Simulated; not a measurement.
# Mn2Sn2Sr2Ba2Br2F2, a composed functional +U: a self-consistent calculation at fixed positions

Program: an electronic-structure code (development build), plane waves with its own PAW datasets. The cell is a stack of two films. It was generated, and needn't be a real material.

## Input

Lengths are in Å, energies in eV and positions fractional. Keys for the starting density, mixing and convergence are left out.

```yaml
crystal:
  lattice:
    - [4.697036, 0.008841, -0.004392]
    - [-0.008841, -4.710253, -0.005376]
    - [-0.014939, 0.018287, 15.975986]
  atoms:
    - { symbol: Mn, position: [0.879652, 0.174635, 0.262007] }
    - { symbol: Mn, position: [0.382607, 0.698366, 0.254043] }
    - { symbol: Sn, position: [0.343553, 0.171549, 0.072275] }
    - { symbol: Sn, position: [0.836416, 0.698563, 0.418854] }
    - { symbol: Sr, position: [0.422202, 0.123635, 0.361892] }
    - { symbol: Sr, position: [0.828743, 0.675498, 0.147754] }
    - { symbol: Ba, position: [0.110443, 0.32775, 0.74302] }
    - { symbol: Ba, position: [0.566225, 0.80312, 0.576563] }
    - { symbol: Br, position: [0.09999, 0.339531, 0.956505] }
    - { symbol: Br, position: [0.583177, 0.846324, 0.811145] }
    - { symbol: F, position: [0.090207, 0.826869, 0.65307] }
    - { symbol: F, position: [0.592524, 0.332502, 0.653504] }
kpoints:
  mp_grid: { grid: [4, 4, 2], shift: [0.0, 0.5, 0.0] }
magnetization:
  spin_polarized: false
scf:
  occupations: { method: fermi_dirac }
  lower_state_search: "off"
hamiltonian:
  pseudopotentials: { kind: paw }
  xc: { exchange: { slater: 0.43, rpw86: 0.57 }, correlation: lda }
  hubbard:
    projectors: all-electron-ortho-atomic
    sites: [{ species: Mn, l: d, u_eff: 5.52 }]
basis:
  ecutwfc: 420
```

## Result

- Free energy: -46028.9602 eV per cell, -3835.7467 eV per atom (its zero depends on the PAW datasets)
- Energy extrapolated to zero smearing: -46028.8658 eV per cell
- Valence electrons: 126
- k-points at the start of the run: 16
- Spin: not polarised

Electrons near each atom are the smooth valence density's integral over a sphere (radii in Å: Mn 1.40, Sn 1.40, Sr 1.40, Ba 1.40, Br 1.40, F 0.96). The spheres may overlap, only waves up to 11 Å⁻¹ are summed, and the values aren't ionic charges.

| Atom | Electrons |
|---|---|
| Mn 1 | 14.14 |
| Mn 2 | 14.17 |
| Sn 3 | 12.34 |
| Sn 4 | 12.38 |
| Sr 5 | 8.26 |
| Sr 6 | 8.14 |
| Ba 7 | 7.30 |
| Ba 8 | 7.43 |
| Br 9 | 6.22 |
| Br 10 | 6.09 |
| F 11 | 6.70 |
| F 12 | 6.70 |

Eigenvalues of the Hubbard occupation matrices (for one spin):

- Mn 1 3d: 0.03 0.04 0.95 0.97 0.97
- Mn 2 3d: 0.03 0.04 0.95 0.96 0.97

Long-wave Fourier components of the smooth valence density, as its integral over the cell times exp(-iG·r), in electrons:

| h k l | d, Å | Re | Im |
|---|---|---|---|
| 0 0 1 | 15.976 | -9.31 | -23.8 |
| 0 0 2 | 7.988 | -24.9 | -8.64 |
| 0 0 3 | 5.325 | 16.7 | 1.78 |
| 0 1 0 | 4.710 | 4.49 | 3.55 |
| 1 0 0 | 4.697 | -4.68 | 1.79 |
| 0 1 -1 | 4.521 | -3.14 | -13.9 |
| 0 1 1 | 4.515 | 2.09 | -21.1 |
| 1 0 -1 | 4.509 | -2.52 | -16.0 |
| 1 0 1 | 4.504 | 5.74 | -13.6 |
| 0 1 -2 | 4.061 | 0.85 | -0.93 |
| 0 1 2 | 4.053 | -2.10 | 0.38 |
| 1 0 -2 | 4.052 | 4.26 | -5.22 |
| 1 0 2 | 4.046 | -6.84 | 3.41 |
| 0 0 4 | 3.994 | 1.39 | -0.23 |

A later search on this cell and these settings reached a state 8.5 meV per atom lower, so the state above isn't the ground state.
